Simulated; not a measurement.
# YB2, r2SCAN: a self-consistent calculation at fixed positions

Program: an electronic-structure code (development build), plane waves with its own PAW datasets. The cell is a known structure type with other elements put in, then strained and with its atoms displaced. It was generated, and needn't be a real material.

## Input

Lengths are in Å, energies in eV and positions fractional. Keys for the starting density, mixing and convergence are left out.

```yaml
crystal:
  lattice:
    - [1.726081, 3.097142, 0.055888]
    - [-1.70357, 3.084145, -0.01729]
    - [0.081386, 0.024784, 3.896219]
  atoms:
    - { symbol: "Y", position: [0.990328, 0.010733, 0.977667] }
    - { symbol: B, position: [0.34131, 0.305399, 0.53311] }
    - { symbol: B, position: [0.655157, 0.648902, 0.524621] }
kpoints:
  mp_grid: { grid: [6, 6, 5], shift: [0.0, 0.0, 0.5] }
magnetization:
  spin_polarized: false
scf:
  occupations: { method: methfessel_paxton, width: 0.0313 }
  lower_state_search: "off"
hamiltonian:
  pseudopotentials: { kind: paw }
  xc: r2scan
basis:
  ecutwfc: 500
```

## Result

- Free energy: -4174.2072 eV per cell, -1391.4024 eV per atom (its zero depends on the PAW datasets)
- Energy extrapolated to zero smearing: -4174.2072 eV per cell
- Valence electrons: 17
- k-points at the start of the run: 92
- Spin: not polarised

Electrons near each atom are the smooth valence density's integral over a sphere (radii in Å: Y 1.40, B 1.15). The spheres may overlap, only waves up to 11 Å⁻¹ are summed, and the values aren't ionic charges.

| Atom | Electrons |
|---|---|
| Y 1 | 8.97 |
| B 2 | 2.72 |
| B 3 | 2.72 |

Long-wave Fourier components of the smooth valence density, as the integral over the cell of the density times exp(-iG·r), in electrons:

| h k l | d, Å | Re | Im |
|---|---|---|---|
| 0 0 1 | 3.893 | 3.00 | 1.70 |
| 1 1 0 | 3.090 | 4.02 | -0.26 |
| 1 0 0 | 3.006 | 3.68 | 0.30 |
| 0 1 0 | 2.988 | 3.90 | -0.55 |
| 1 1 1 | 2.435 | 4.78 | 0.50 |
| 1 0 1 | 2.431 | 4.94 | 0.59 |
| 0 1 -1 | 2.407 | 4.58 | -0.53 |
| 1 1 -1 | 2.406 | 4.69 | -0.25 |
| 0 1 1 | 2.336 | 4.53 | 0.22 |
| 1 0 -1 | 2.332 | 4.53 | -0.11 |
| 0 0 2 | 1.947 | 3.15 | 0.46 |
| 2 1 0 | 1.771 | 2.52 | 0.20 |
| 1 2 0 | 1.760 | 2.42 | -0.05 |
| 1 -1 0 | 1.714 | 2.18 | 0.21 |

This state isn't known to be the ground state.
